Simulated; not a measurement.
# Sn2O2, revPBE: a self-consistent calculation at fixed positions

Program: an electronic-structure code (development build), plane waves with its own PAW datasets. The cell is strained, with displaced atoms. It was generated, and needn't be a real material.

## Input

Lengths are in Å, energies in eV and positions fractional. Keys for the starting density, mixing and convergence are left out.

```yaml
crystal:
  lattice:
    - [3.904396, -0.03025, -0.008374]
    - [-0.03025, 3.876707, 0.018941]
    - [-0.010651, 0.024092, 4.887028]
  atoms:
    - { symbol: Sn, position: [0.997503, 0.510694, 0.237182] }
    - { symbol: Sn, position: [0.513494, 0.007595, 0.761872] }
    - { symbol: O, position: [0.976597, 0.010594, 0.992299] }
    - { symbol: O, position: [0.514395, 0.467451, 0.011111] }
kpoints:
  mp_grid: { grid: [5, 5, 4], shift: [0.0, 0.5, 0.5] }
magnetization:
  spin_polarized: false
scf:
  occupations: { method: fermi_dirac, width: 0.0733 }
  lower_state_search: "off"
hamiltonian:
  pseudopotentials: { kind: paw }
  xc: revpbe
basis:
  ecutwfc: 420
```

## Result

- Free energy: -13197.9045 eV per cell, -3299.4761 eV per atom (its zero depends on the PAW datasets)
- Energy extrapolated to zero smearing: -13197.9044 eV per cell
- Valence electrons: 40
- k-points at the start of the run: 50
- Spin: not polarised

Electrons near each atom are the smooth valence density's integral over a sphere (radii in Å: Sn 1.40, O 0.95). The spheres may overlap, only waves up to 11 Å⁻¹ are summed, and the values aren't ionic charges.

| Atom | Electrons |
|---|---|
| Sn 1 | 12.15 |
| Sn 2 | 12.19 |
| O 3 | 5.67 |
| O 4 | 5.67 |

Long-wave Fourier components of the smooth valence density, as its integral over the cell times exp(-iG·r), in electrons:

| h k l | d, Å | Re | Im |
|---|---|---|---|
| 0 0 1 | 4.887 | 12.4 | -0.11 |
| 1 0 0 | 3.904 | 0.00 | 2.16 |
| 0 1 0 | 3.876 | 0.11 | -1.17 |
| 1 0 -1 | 3.057 | 0.58 | 17.0 |
| 0 1 1 | 3.051 | 0.91 | 15.7 |
| 1 0 1 | 3.044 | -0.53 | -14.7 |
| 0 1 -1 | 3.022 | -0.81 | -18.0 |
| 1 -1 0 | 2.772 | -6.91 | -0.69 |
| 1 1 0 | 2.730 | -6.51 | 2.19 |
| 0 0 2 | 2.443 | -5.49 | -0.24 |
| 1 -1 -1 | 2.422 | 7.42 | -0.23 |
| 1 -1 1 | 2.401 | 5.56 | -0.41 |
| 1 1 1 | 2.387 | 6.16 | 0.79 |
| 1 1 -1 | 2.379 | 7.06 | 0.86 |

This state isn't known to be the ground state.
